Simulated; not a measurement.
# LuPd2O4Br, LDA with spin-orbit coupling: a self-consistent calculation at fixed positions

Program: an electronic-structure code (development build), plane waves with its own PAW datasets. The cell is a known structure type with other elements put in, then strained and with its atoms displaced. It was generated, and needn't be a real material.

## Input

Lengths are in Å, energies in eV and positions fractional. Keys for the starting density, mixing and convergence are left out.

```yaml
crystal:
  lattice:
    - [3.550297, 0.028868, 0.012873]
    - [0.028868, 3.571717, -0.011911]
    - [0.030568, -0.028283, 8.116735]
  atoms:
    - { symbol: Lu, position: [0.018615, 0.964283, 0.024105] }
    - { symbol: Pd, position: [0.500409, 0.469865, 0.721286], spin: 1, spin_axis: [0.00377, -0.00348, 0.99999] }
    - { symbol: Pd, position: [0.492397, 0.522685, 0.266805], spin: 1, spin_axis: [0.00377, -0.00348, 0.99999] }
    - { symbol: O, position: [0.48751, 0.02732, 0.83996] }
    - { symbol: O, position: [0.999155, 0.483495, 0.849898] }
    - { symbol: O, position: [0.494927, 0.001538, 0.137202] }
    - { symbol: O, position: [0.972942, 0.496821, 0.134011] }
    - { symbol: Br, position: [0.992655, 0.996892, 0.512906] }
kpoints:
  mp_grid: { grid: [5, 5, 3], shift: [0.0, 0.0, 0.0] }
magnetization:
  noncollinear: true
  spin_orbit: true
scf:
  occupations: { method: gaussian, width: 0.2369 }
hamiltonian:
  pseudopotentials: { kind: paw_fr }
  xc: lda
basis:
  ecutwfc: 420
```

## Result

- Free energy: -33114.0542 eV per cell, -4139.2568 eV per atom (its zero depends on the PAW datasets)
- Energy extrapolated to zero smearing: -33113.9645 eV per cell
- Valence electrons: 92
- k-points at the start of the run: 75
- Spin: spinor wavefunctions, with every site's spin moment under 0.01 μB

Electrons near each atom are the smooth valence density's integral over a sphere (radii in Å: Lu 1.40, Pd 1.40, O 0.95, Br 1.40). The spheres may overlap, only waves up to 11 Å⁻¹ are summed, and the values aren't ionic charges.

| Atom | Electrons |
|---|---|
| Lu 1 | 24.04 |
| Pd 2 | 17.48 |
| Pd 3 | 17.35 |
| O 4 | 5.65 |
| O 5 | 5.61 |
| O 6 | 5.80 |
| O 7 | 5.80 |
| Br 8 | 5.98 |

Long-wave Fourier components of the smooth valence density, as its integral over the cell times exp(-iG·r), in electrons:

| h k l | d, Å | Re | Im |
|---|---|---|---|
| 0 0 1 | 8.116 | 26.3 | -2.34 |
| 0 0 2 | 4.058 | -8.35 | -9.25 |
| 0 1 0 | 3.571 | -3.33 | 2.21 |
| 1 0 0 | 3.550 | -3.32 | -2.28 |
| 0 1 -1 | 3.277 | 11.8 | 5.40 |
| 1 0 1 | 3.261 | 18.1 | -4.22 |
| 0 1 1 | 3.261 | 22.9 | 1.31 |
| 1 0 -1 | 3.244 | 18.4 | 0.36 |
| 0 0 3 | 2.705 | 6.12 | -8.39 |
| 0 1 -2 | 2.690 | 35.5 | 8.03 |
| 1 0 2 | 2.682 | 38.5 | -4.51 |
| 0 1 2 | 2.672 | 37.1 | 0.49 |
| 1 0 -2 | 2.662 | 37.5 | 2.22 |
| 1 1 0 | 2.538 | 21.5 | 1.79 |

This state isn't known to be the ground state.
